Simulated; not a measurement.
# Pb2CoTeO6, PBE: a self-consistent calculation at fixed positions

Program: an electronic-structure code (development build), plane waves with its own PAW datasets. The cell is strained, with displaced atoms. It was generated, and needn't be a real material.

## Input

Lengths are in Å, energies in eV and positions fractional. Keys for the starting density, mixing and convergence are left out.

```yaml
crystal:
  lattice:
    - [-2.798719, 2.860174, 4.204421]
    - [2.883053, -2.779073, 4.206708]
    - [2.815331, 2.795685, -4.147057]
  atoms:
    - { symbol: Pb, position: [0.239988, 0.73219, 0.479883] }
    - { symbol: Pb, position: [0.710378, 0.235825, 0.469139] }
    - { symbol: Co, position: [0.970243, 0.978842, 0.983871] }
    - { symbol: Te, position: [0.484397, 0.496594, 0.986066] }
    - { symbol: O, position: [0.260476, 0.255547, 0.502661] }
    - { symbol: O, position: [0.246316, 0.743809, 0.98368] }
    - { symbol: O, position: [0.714609, 0.755776, 0.483794] }
    - { symbol: O, position: [0.738015, 0.24467, 0.988126] }
    - { symbol: O, position: [0.256046, 0.277259, 0.989432] }
    - { symbol: O, position: [0.719599, 0.719478, 0.984785] }
kpoints:
  mp_grid: { grid: [4, 4, 5], shift: [0.0, 0.0, 0.5] }
magnetization:
  spin_polarized: false
scf:
  occupations: { method: fermi_dirac }
  lower_state_search: "off"
hamiltonian:
  pseudopotentials: { kind: paw }
  xc: pbe
basis:
  ecutwfc: 420
```

## Result

- Free energy: -39317.1107 eV per cell, -3931.7111 eV per atom (its zero depends on the PAW datasets)
- Energy extrapolated to zero smearing: -39317.0184 eV per cell
- Valence electrons: 97
- k-points at the start of the run: 42
- Spin: not polarised

Electrons near each atom are the smooth valence density's integral over a sphere (radii in Å: Pb 1.40, Co 1.39, Te 1.40, O 0.95). The spheres may overlap, only waves up to 11 Å⁻¹ are summed, and the values aren't ionic charges.

| Atom | Electrons |
|---|---|
| Pb 1 | 11.72 |
| Pb 2 | 11.72 |
| Co 3 | 16.52 |
| Te 4 | 15.11 |
| O 5 | 5.68 |
| O 6 | 5.69 |
| O 7 | 5.66 |
| O 8 | 5.65 |
| O 9 | 5.68 |
| O 10 | 5.68 |

Long-wave Fourier components of the smooth valence density, as its integral over the cell times exp(-iG·r), in electrons:

| h k l | d, Å | Re | Im |
|---|---|---|---|
| 0 1 0 | 4.762 | 0.15 | 1.63 |
| 1 0 0 | 4.736 | -2.66 | 1.01 |
| 1 0 -1 | 4.673 | 3.09 | 1.17 |
| 0 1 -1 | 4.650 | 1.17 | 1.36 |
| 1 1 -1 | 4.204 | 16.9 | 1.51 |
| 0 0 1 | 4.025 | 16.7 | 0.70 |
| 1 -1 0 | 4.003 | 16.5 | 2.28 |
| 1 1 0 | 2.950 | 26.3 | 8.30 |
| 0 2 -1 | 2.900 | 26.9 | 1.85 |
| 2 0 -1 | 2.898 | 25.7 | 6.69 |
| 1 1 -2 | 2.867 | 26.5 | 0.25 |
| 1 -1 -1 | 2.849 | 26.2 | -2.22 |
| 1 -1 1 | 2.828 | 25.6 | 5.33 |
| 1 2 -1 | 2.536 | 5.56 | 3.52 |

This state isn't known to be the ground state.
